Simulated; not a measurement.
# Pt2ZnIn, PBE with spin-orbit coupling: a self-consistent calculation at fixed positions

Program: an electronic-structure code (development build), plane waves with its own PAW datasets. The cell is a known structure type with other elements put in, at an estimated volume, with no exact symmetry. It was generated, and needn't be a real material.

## Input

Lengths are in Å, energies in eV and positions fractional. Keys for the starting density, mixing and convergence are left out.

```yaml
crystal:
  lattice:
    - [3.03610069, -0.03915684, -0.01546514]
    - [-0.03915684, 2.99722512, 0.01322218]
    - [-0.03861057, 0.03300977, 7.41277574]
  atoms:
    - { symbol: Pt, position: [0.505023, 0.457146, 0.219122] }
    - { symbol: Pt, position: [0.479579, 0.496186, 0.773982] }
    - { symbol: Zn, position: [0.941572, 0.937517, 0.010489] }
    - { symbol: In, position: [0.009035, 0.030017, 0.512607] }
kpoints:
  mp_grid: { grid: [6, 6, 3], shift: [0.0, 0.5, 0.0] }
magnetization:
  noncollinear: true
  spin_orbit: true
scf:
  occupations: { method: fermi_dirac }
hamiltonian:
  pseudopotentials: { kind: paw_fr }
  xc: pbe
basis:
  ecutwfc: 420
```

## Result

- Free energy: -34035.5102 eV per cell, -8508.8775 eV per atom (its zero depends on the PAW datasets)
- Energy extrapolated to zero smearing: -34035.4839 eV per cell
- Valence electrons: 61
- k-points at the start of the run: 54
- Spin: spinor wavefunctions, with every site's spin moment under 0.01 μB

Electrons near each atom are the smooth valence density's integral over a sphere (radii in Å: Pt 1.40, Zn 1.40, In 1.40). The spheres may overlap, only waves up to 11 Å⁻¹ are summed, and the values aren't ionic charges.

| Atom | Electrons |
|---|---|
| Pt 1 | 16.93 |
| Pt 2 | 16.91 |
| Zn 3 | 11.51 |
| In 4 | 11.52 |

Long-wave Fourier components of the smooth valence density, as its integral over the cell times exp(-iG·r), in electrons:

| h k l | d, Å | Re | Im |
|---|---|---|---|
| 0 0 1 | 7.412 | 5.18 | 0.31 |
| 0 0 2 | 3.706 | -6.11 | -3.69 |
| 1 0 0 | 3.035 | -6.33 | 1.58 |
| 0 1 0 | 2.996 | -6.12 | -1.33 |
| 1 0 -1 | 2.819 | -4.83 | 3.14 |
| 1 0 1 | 2.799 | -1.10 | 3.25 |
| 0 1 1 | 2.786 | -4.91 | 3.48 |
| 0 1 -1 | 2.770 | -0.70 | 4.23 |
| 0 0 3 | 2.471 | -7.28 | -0.59 |
| 1 0 -2 | 2.360 | 27.1 | 4.12 |
| 0 1 2 | 2.340 | 26.6 | 2.61 |
| 1 0 2 | 2.337 | 28.2 | 1.88 |
| 0 1 -2 | 2.320 | 27.5 | 5.00 |
| 1 -1 0 | 2.160 | 26.1 | -0.87 |

This state isn't known to be the ground state.
